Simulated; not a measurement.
# Cs3Cl6Sc, r2SCAN0: a self-consistent calculation at fixed positions

Program: an electronic-structure code (development build), plane waves with its own PAW datasets. The cell matches entry 7700432 of the Crystallography Open Database, at 1.026 times its volume per atom.

## Input

Lengths are in Å, energies in eV and positions fractional. Keys for the starting density, mixing and convergence are left out.

```yaml
crystal:
  lattice:
    - [0.0, 5.612095, 5.612095]
    - [5.612095, 0.0, 5.612095]
    - [5.612095, 5.612095, 0.0]
  atoms:
    - { symbol: Cs, position: [0.25, 0.25, 0.25] }
    - { symbol: Cs, position: [0.75, 0.75, 0.75] }
    - { symbol: Cs, position: [0.5, 0.5, 0.5] }
    - { symbol: Cl, position: [0.238, 0.762, 0.762] }
    - { symbol: Cl, position: [0.762, 0.238, 0.762] }
    - { symbol: Cl, position: [0.762, 0.238, 0.238] }
    - { symbol: Cl, position: [0.238, 0.762, 0.238] }
    - { symbol: Cl, position: [0.762, 0.762, 0.238] }
    - { symbol: Cl, position: [0.238, 0.238, 0.762] }
    - { symbol: Sc, position: [0.0, 0.0, 0.0] }
kpoints:
  mp_grid: { grid: [2, 2, 2], shift: [0, 0, 0] }
magnetization:
  spin_polarized: false
scf:
  occupations: { method: fermi_dirac }
hamiltonian:
  pseudopotentials: { kind: paw }
  xc: r2scan0
basis:
  ecutwfc: 500
```

## Result

The hybrid ran on the mesh above. Its free energy and density were then corrected to a 3×3×3 mesh, by adding the change that an r2SCAN run showed between the two meshes.

- Free energy: -25721.0355 eV per cell, -2572.1036 eV per atom (its zero depends on the PAW datasets)
- Valence electrons: 80
- k-points at the start of the run: 3
- Spin: not polarised

Electrons near each atom are the smooth valence density's integral over a sphere (radii in Å: Cs 1.40, Cl 1.28, Sc 1.40). The spheres may overlap, only waves up to 11 Å⁻¹ are summed, and the values aren't ionic charges.

| Atom | Electrons |
|---|---|
| Cs 1 | 6.66 |
| Cs 2 | 6.66 |
| Cs 3 | 6.82 |
| Cl 4 | 6.24 |
| Cl 5 | 6.24 |
| Cl 6 | 6.24 |
| Cl 7 | 6.24 |
| Cl 8 | 6.24 |
| Cl 9 | 6.24 |
| Sc 10 | 9.07 |

Long-wave Fourier components of the smooth valence density, as its integral over the cell times exp(-iG·r), in electrons:

| h k l | d, Å | Re | Im |
|---|---|---|---|
| 0 0 1 | 6.480 | 5.08 | 0.00 |
| 0 1 0 | 6.480 | 5.08 | 0.00 |
| 1 0 0 | 6.480 | 5.08 | 0.00 |
| 1 1 1 | 6.480 | 5.08 | 0.00 |
| 0 1 1 | 5.612 | 14.5 | 0.00 |
| 1 0 1 | 5.612 | 14.5 | 0.00 |
| 1 1 0 | 5.612 | 14.5 | 0.00 |
| 1 2 1 | 3.968 | 11.8 | 0.00 |
| 2 1 1 | 3.968 | 11.8 | 0.00 |
| 0 1 -1 | 3.968 | 11.8 | 0.00 |
| 1 0 -1 | 3.968 | 11.8 | 0.00 |
| 1 1 2 | 3.968 | 11.8 | 0.00 |
| 1 -1 0 | 3.968 | 11.8 | 0.00 |
| 0 1 2 | 3.384 | 2.26 | 0.00 |

This state isn't known to be the ground state.
